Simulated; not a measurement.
# B2Al2Sr3, PBE: a self-consistent calculation at fixed positions

Program: an electronic-structure code (development build), plane waves with its own PAW datasets. The cell is a known structure type with other elements put in, at an estimated volume. It was generated, and needn't be a real material.

## Input

Lengths are in Å, energies in eV and positions fractional. Keys for the starting density, mixing and convergence are left out.

```yaml
crystal:
  lattice:
    - [0.0, 0.0, 4.616461]
    - [3.894093, 0.0, 0.0]
    - [1.947046, 9.0851, -2.308231]
  atoms:
    - { symbol: B, position: [0.361, 0.639, 0.722] }
    - { symbol: B, position: [0.639, 0.361, 0.278] }
    - { symbol: Al, position: [0.434, 0.066, 0.868] }
    - { symbol: Al, position: [0.566, 0.934, 0.132] }
    - { symbol: Sr, position: [0.0, 0.5, 0.0] }
    - { symbol: Sr, position: [0.185, 0.815, 0.37] }
    - { symbol: Sr, position: [0.815, 0.185, 0.63] }
kpoints:
  mp_grid: { grid: [4, 5, 2], shift: [0.0, 0.5, 0.0] }
magnetization:
  spin_polarized: false
scf:
  occupations: { method: fermi_dirac }
  lower_state_search: "off"
hamiltonian:
  pseudopotentials: { kind: paw }
  xc: pbe
basis:
  ecutwfc: 420
```

## Result

- Free energy: -12017.7387 eV per cell, -1716.8198 eV per atom (its zero depends on the PAW datasets)
- Energy extrapolated to zero smearing: -12017.6508 eV per cell
- Valence electrons: 42
- k-points at the start of the run: 22
- Spin: not polarised

Electrons near each atom are the smooth valence density's integral over a sphere (radii in Å: B 1.15, Al 1.40, Sr 1.40). The spheres may overlap, only waves up to 11 Å⁻¹ are summed, and the values aren't ionic charges.

| Atom | Electrons |
|---|---|
| B 1 | 2.39 |
| B 2 | 2.39 |
| Al 3 | 2.23 |
| Al 4 | 2.23 |
| Sr 5 | 8.11 |
| Sr 6 | 8.07 |
| Sr 7 | 8.07 |

Long-wave Fourier components of the smooth valence density, as its integral over the cell times exp(-iG·r), in electrons:

| h k l | d, Å | Re | Im |
|---|---|---|---|
| 0 0 1 | 9.085 | -0.79 | 0.00 |
| 0 0 2 | 4.543 | 1.33 | 0.00 |
| 1 0 0 | 4.474 | 6.36 | 0.00 |
| 1 0 -1 | 4.474 | 6.36 | 0.00 |
| 0 1 0 | 3.808 | -1.69 | 0.00 |
| 0 1 1 | 3.808 | -1.69 | 0.00 |
| 1 0 1 | 3.672 | -2.36 | 0.00 |
| 1 0 -2 | 3.672 | -2.35 | 0.00 |
| 0 1 2 | 3.276 | -11.4 | 0.00 |
| 0 1 -1 | 3.276 | -11.4 | 0.00 |
| 0 0 3 | 3.028 | 12.7 | 0.00 |
| 1 1 0 | 2.977 | 6.34 | 0.00 |
| 1 -1 -1 | 2.977 | 6.35 | 0.00 |
| 1 0 2 | 2.856 | 13.2 | 0.00 |

This state isn't known to be the ground state.
